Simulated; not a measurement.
# NdO6C3H3, PBE: a self-consistent calculation at fixed positions

Program: an electronic-structure code (development build), plane waves with its own PAW datasets. The cell is disordered. It was generated, and needn't be a real material.

## Input

Lengths are in Å, energies in eV and positions fractional. Keys for the starting density, mixing and convergence are left out.

```yaml
crystal:
  lattice:
    - [5.082459, 0.925558, -0.461381]
    - [0.818755, 5.765669, -0.142812]
    - [-0.557572, -0.36116, 4.891225]
  atoms:
    - { symbol: Nd, position: [0.392006, 0.503679, 0.714807] }
    - { symbol: O, position: [0.67151, 0.706015, 0.378961] }
    - { symbol: O, position: [0.20012, 0.230818, 0.059106] }
    - { symbol: O, position: [0.747611, 0.787565, 0.037691] }
    - { symbol: O, position: [0.943894, 0.882044, 0.393296] }
    - { symbol: O, position: [0.848974, 0.37293, 0.259583] }
    - { symbol: O, position: [0.205097, 0.055803, 0.373565] }
    - { symbol: C, position: [0.619937, 0.139175, 0.179373] }
    - { symbol: C, position: [0.981198, 0.220946, 0.667854] }
    - { symbol: C, position: [0.55871, 0.958276, 0.681059] }
    - { symbol: H, position: [0.077217, 0.508582, 0.203632] }
    - { symbol: H, position: [0.847753, 0.697531, 0.722444] }
    - { symbol: H, position: [0.323165, 0.965591, 0.893579] }
kpoints:
  mp_grid: { grid: [4, 3, 4], shift: [0.5, 0.0, 0.5] }
magnetization:
  spin_polarized: false
scf:
  occupations: { method: fermi_dirac }
  lower_state_search: "off"
hamiltonian:
  pseudopotentials: { kind: paw }
  xc: pbe
basis:
  ecutwfc: 420
```

## Result

- Free energy: -11498.6186 eV per cell, -884.5091 eV per atom (its zero depends on the PAW datasets)
- Energy extrapolated to zero smearing: -11498.2344 eV per cell
- Valence electrons: 65
- k-points at the start of the run: 24
- Spin: not polarised

Electrons near each atom are the smooth valence density's integral over a sphere (radii in Å: Nd 1.40, O 0.95, C 1.06, H 0.66). The spheres may overlap, only waves up to 11 Å⁻¹ are summed, and the values aren't ionic charges.

| Atom | Electrons |
|---|---|
| Nd 1 | 11.30 |
| O 2 | 5.32 |
| O 3 | 5.36 |
| O 4 | 5.35 |
| O 5 | 5.28 |
| O 6 | 5.32 |
| O 7 | 5.28 |
| C 8 | 3.00 |
| C 9 | 3.01 |
| C 10 | 3.13 |
| H 11 | 0.45 |
| H 12 | 0.48 |
| H 13 | 0.50 |

Long-wave Fourier components of the smooth valence density, as the integral over the cell of the density times exp(-iG·r), in electrons:

| h k l | d, Å | Re | Im |
|---|---|---|---|
| 0 1 0 | 5.519 | 0.88 | -0.68 |
| 1 0 0 | 4.833 | -0.41 | 3.06 |
| 0 0 1 | 4.818 | -4.90 | -6.21 |
| 1 1 0 | 4.342 | -6.59 | -4.40 |
| 1 0 -1 | 3.784 | -10.6 | 10.2 |
| 0 1 -1 | 3.721 | -0.58 | 3.03 |
| 1 1 -1 | 3.619 | -0.14 | -4.66 |
| 0 1 1 | 3.545 | -2.59 | -11.5 |
| 1 -1 0 | 3.191 | 16.1 | 4.02 |
| 1 0 1 | 3.132 | 6.49 | -9.50 |
| 1 1 1 | 2.938 | -14.9 | 8.11 |
| 1 2 0 | 2.785 | -12.7 | -4.43 |
| 1 -1 -1 | 2.785 | 7.48 | 1.89 |
| 0 2 0 | 2.760 | -1.80 | 2.31 |

This state isn't known to be the ground state. Spin polarisation was switched off, and a magnetic state may lie much lower.
